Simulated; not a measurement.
# F6SnFe, PBE +U: a self-consistent calculation at fixed positions

Program: an electronic-structure code (development build), plane waves with its own PAW datasets. The cell is a crystal's, with a point defect. It was generated, and needn't be a real material.

## Input

Lengths are in Å, energies in eV and positions fractional. Keys for the starting density, mixing and convergence are left out.

```yaml
crystal:
  lattice:
    - [5.329178, 0.033626, -0.000222]
    - [-2.635468, 4.557348, 0.141248]
    - [-2.655079, 1.65287, 4.817571]
  atoms:
    - { symbol: F, position: [0.40337, 0.979657, 0.239467], spin: 0.0 }
    - { symbol: F, position: [0.016886, 0.191675, 0.250588], spin: 0.0 }
    - { symbol: F, position: [0.809134, 0.588306, 0.240099], spin: 0.0 }
    - { symbol: F, position: [0.580834, 0.021624, 0.75669], spin: 0.0 }
    - { symbol: Sn, position: [0.982121, 0.80604, 0.746827], spin: 0.0 }
    - { symbol: F, position: [0.194388, 0.426539, 0.75536], spin: 0.0 }
    - { symbol: Fe, position: [0.501206, 0.488032, 0.505932], spin: 4.0 }
    - { symbol: F, position: [0.998822, 0.999557, 0.990842], spin: 0.0 }
kpoints:
  mp_grid: { grid: [4, 4, 4], shift: [0.5, 0.5, 0.5] }
magnetization:
  spin_polarized: true
scf:
  occupations: { method: fermi_dirac }
hamiltonian:
  pseudopotentials: { kind: paw }
  xc: pbe
  hubbard:
    projectors: all-electron-ortho-atomic
    sites: [{ species: Fe, l: d, u_eff: 4.14 }]
basis:
  ecutwfc: 420
```

## Result

- Free energy: -15343.5713 eV per cell, -1917.9464 eV per atom (its zero depends on the PAW datasets)
- Energy extrapolated to zero smearing: -15343.5463 eV per cell
- Valence electrons: 72
- k-points at the start of the run: 32
- Spin: collinear
- Total spin moment of the cell: about 2.0 μB

Electrons near each atom are the smooth valence density's integral over a sphere (radii in Å: F 0.96, Sn 1.40, Fe 1.40). The spheres may overlap, only waves up to 11 Å⁻¹ are summed, and the values aren't ionic charges. The spin moments are the program's own, from other spheres that don't overlap.

| Atom | Electrons | Spin moment, μB |
|---|---|---|
| F 1 | 6.49 | -0.38 |
| F 2 | 6.57 | -0.04 |
| F 3 | 6.51 | -0.38 |
| F 4 | 6.56 | -0.13 |
| Sn 5 | 11.92 | 0.01 |
| F 6 | 6.55 | -0.23 |
| Fe 7 | 14.66 | 3.54 |
| F 8 | 6.51 | -0.63 |

Eigenvalues of the Hubbard occupation matrices (spin up; spin down):

- Fe 7 3d: 0.98 0.99 0.99 1.00 1.00; 0.02 0.02 0.07 0.11 0.98

Long-wave Fourier components of the smooth valence density, as its integral over the cell times exp(-iG·r), in electrons:

| h k l | d, Å | Re | Im |
|---|---|---|---|
| 0 0 1 | 4.764 | -6.14 | 5.05 |
| 1 0 0 | 4.443 | 3.26 | 0.21 |
| 1 -1 -1 | 4.400 | -4.75 | -0.77 |
| 0 1 0 | 4.276 | 0.26 | 3.09 |
| 0 1 1 | 3.960 | 11.3 | 1.43 |
| 1 0 -1 | 3.832 | 14.5 | -2.76 |
| 1 -1 0 | 3.801 | 16.1 | -4.59 |
| 1 0 1 | 2.871 | 18.2 | 1.82 |
| 1 -1 -2 | 2.860 | 20.1 | 1.90 |
| 0 1 -1 | 2.734 | 21.2 | 0.40 |
| 2 -1 -1 | 2.664 | -0.44 | -2.85 |
| 1 1 0 | 2.658 | 2.70 | 2.94 |
| 1 -2 -1 | 2.630 | 0.58 | -0.22 |
| 0 1 2 | 2.493 | -9.55 | -1.60 |

This state isn't known to be the ground state.
